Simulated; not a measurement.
# Pr2Au2SiGe, a composed functional: a self-consistent calculation at fixed positions

Program: an electronic-structure code (development build), plane waves with its own PAW datasets. The cell is a crystal's, with a point defect. It was generated, and needn't be a real material.

## Input

Lengths are in Å, energies in eV and positions fractional. Keys for the starting density, mixing and convergence are left out.

```yaml
crystal:
  lattice:
    - [4.38447, 0.009267, 0.005491]
    - [-2.184209, 3.786753, -0.001142]
    - [0.008869, 0.00299, 7.122669]
  atoms:
    - { symbol: Pr, position: [0.989978, 0.010555, 0.485192] }
    - { symbol: Au, position: [0.59244, 0.27693, 0.192745] }
    - { symbol: Au, position: [0.546357, 0.232595, 0.773979] }
    - { symbol: Pr, position: [0.974042, 0.031845, 0.002081] }
    - { symbol: Si, position: [0.405767, 0.74631, 0.302859] }
    - { symbol: Ge, position: [0.40809, 0.618316, 0.71648] }
kpoints:
  mp_grid: { grid: [5, 5, 3], shift: [0.5, 0.5, 0.5] }
magnetization:
  spin_polarized: false
scf:
  occupations: { method: fermi_dirac }
  lower_state_search: "off"
hamiltonian:
  pseudopotentials: { kind: paw }
  xc:
    exchange: { pbe: { weight: 1.0, kappa: 0.71, mu: 0.1333 } }
    correlation: pbesol
basis:
  ecutwfc: 420
```

## Result

- Free energy: -44628.4802 eV per cell, -7438.0800 eV per atom (its zero depends on the PAW datasets)
- Energy extrapolated to zero smearing: -44628.0855 eV per cell
- Valence electrons: 82
- k-points at the start of the run: 38
- Spin: not polarised

Electrons near each atom are the smooth valence density's integral over a sphere (radii in Å: Pr 1.40, Au 1.40, Si 1.40, Ge 1.40). The spheres may overlap, only waves up to 11 Å⁻¹ are summed, and the values aren't ionic charges.

| Atom | Electrons |
|---|---|
| Pr 1 | 10.65 |
| Au 2 | 18.25 |
| Au 3 | 18.39 |
| Pr 4 | 10.68 |
| Si 5 | 3.82 |
| Ge 6 | 13.78 |

Long-wave Fourier components of the smooth valence density, as its integral over the cell times exp(-iG·r), in electrons:

| h k l | d, Å | Re | Im |
|---|---|---|---|
| 0 0 1 | 7.123 | 4.96 | 9.34 |
| 1 0 0 | 3.803 | -20.8 | 6.35 |
| 0 1 0 | 3.791 | 5.85 | -20.2 |
| 1 -1 0 | 3.789 | 5.08 | -9.70 |
| 0 0 2 | 3.561 | -19.9 | -7.03 |
| 1 0 1 | 3.358 | 4.32 | -4.99 |
| 1 0 -1 | 3.351 | -11.2 | 15.2 |
| 0 1 1 | 3.348 | -3.70 | -13.9 |
| 1 -1 1 | 3.347 | -11.0 | -4.51 |
| 0 1 -1 | 3.346 | 5.67 | -4.44 |
| 1 -1 -1 | 3.342 | 4.63 | -9.37 |
| 1 0 2 | 2.603 | 32.4 | 4.87 |
| 1 -1 2 | 2.597 | 13.2 | 10.8 |
| 0 1 2 | 2.597 | 13.2 | 14.7 |

This state isn't known to be the ground state.
